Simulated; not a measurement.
# Ge2I4, HSE06: a self-consistent calculation at fixed positions

Program: an electronic-structure code (development build), plane waves with its own PAW datasets. The cell is strained, with displaced atoms. It was generated, and needn't be a real material.

## Input

Lengths are in Å, energies in eV and positions fractional. Keys for the starting density, mixing and convergence are left out.

```yaml
crystal:
  lattice:
    - [6.32658, 3.67033, -0.015038]
    - [-2.098455, 3.652308, 0.009641]
    - [-0.019988, 0.006493, 6.806106]
  atoms:
    - { symbol: Ge, position: [0.018375, 0.031771, 0.010911] }
    - { symbol: Ge, position: [0.521055, 0.427076, 0.990442] }
    - { symbol: I, position: [0.143443, 0.558306, 0.214478] }
    - { symbol: I, position: [0.693153, 0.015409, 0.234995] }
    - { symbol: I, position: [0.180388, 0.504622, 0.763732] }
    - { symbol: I, position: [0.662242, 0.988958, 0.748697] }
kpoints:
  mp_grid: { grid: [2, 3, 2], shift: [0, 0, 0] }
magnetization:
  spin_polarized: false
scf:
  occupations: { method: methfessel_paxton, width: 0.1106 }
hamiltonian:
  pseudopotentials: { kind: paw }
  xc: hse06
basis:
  ecutwfc: 420
```

## Result

The hybrid ran on the mesh above. Its free energy and density were then corrected to a 3×4×3 mesh, by adding the change that a PBE run showed between the two meshes.

- Free energy: -38660.8813 eV per cell, -6443.4802 eV per atom (its zero depends on the PAW datasets)
- Valence electrons: 96
- k-points at the start of the run: 8
- Spin: not polarised

Electrons near each atom are the smooth valence density's integral over a sphere (radii in Å: Ge 1.40, I 1.40). The spheres may overlap, only waves up to 11 Å⁻¹ are summed, and the values aren't ionic charges.

| Atom | Electrons |
|---|---|
| Ge 1 | 12.65 |
| Ge 2 | 12.53 |
| I 3 | 15.22 |
| I 4 | 15.17 |
| I 5 | 15.16 |
| I 6 | 15.15 |

Long-wave Fourier components of the smooth valence density, as its integral over the cell times exp(-iG·r), in electrons:

| h k l | d, Å | Re | Im |
|---|---|---|---|
| 1 0 0 | 7.314 | 2.67 | 1.71 |
| 0 0 1 | 6.806 | 31.2 | 0.35 |
| 1 0 -1 | 4.993 | -0.90 | 4.31 |
| 1 0 1 | 4.972 | 4.94 | -8.52 |
| 0 1 0 | 4.212 | 1.66 | -2.54 |
| 2 0 0 | 3.657 | -3.93 | -43.9 |
| 1 1 0 | 3.657 | 2.03 | 43.1 |
| 1 -1 0 | 3.643 | -6.77 | 32.6 |
| 0 1 1 | 3.589 | 0.44 | -7.89 |
| 0 1 -1 | 3.574 | -3.46 | -3.63 |
| 0 0 2 | 3.403 | -23.0 | -5.32 |
| 2 0 -1 | 3.227 | 16.8 | -7.23 |
| 1 1 1 | 3.224 | 19.0 | -0.52 |
| 1 -1 -1 | 3.220 | 19.1 | -5.39 |

This state isn't known to be the ground state.
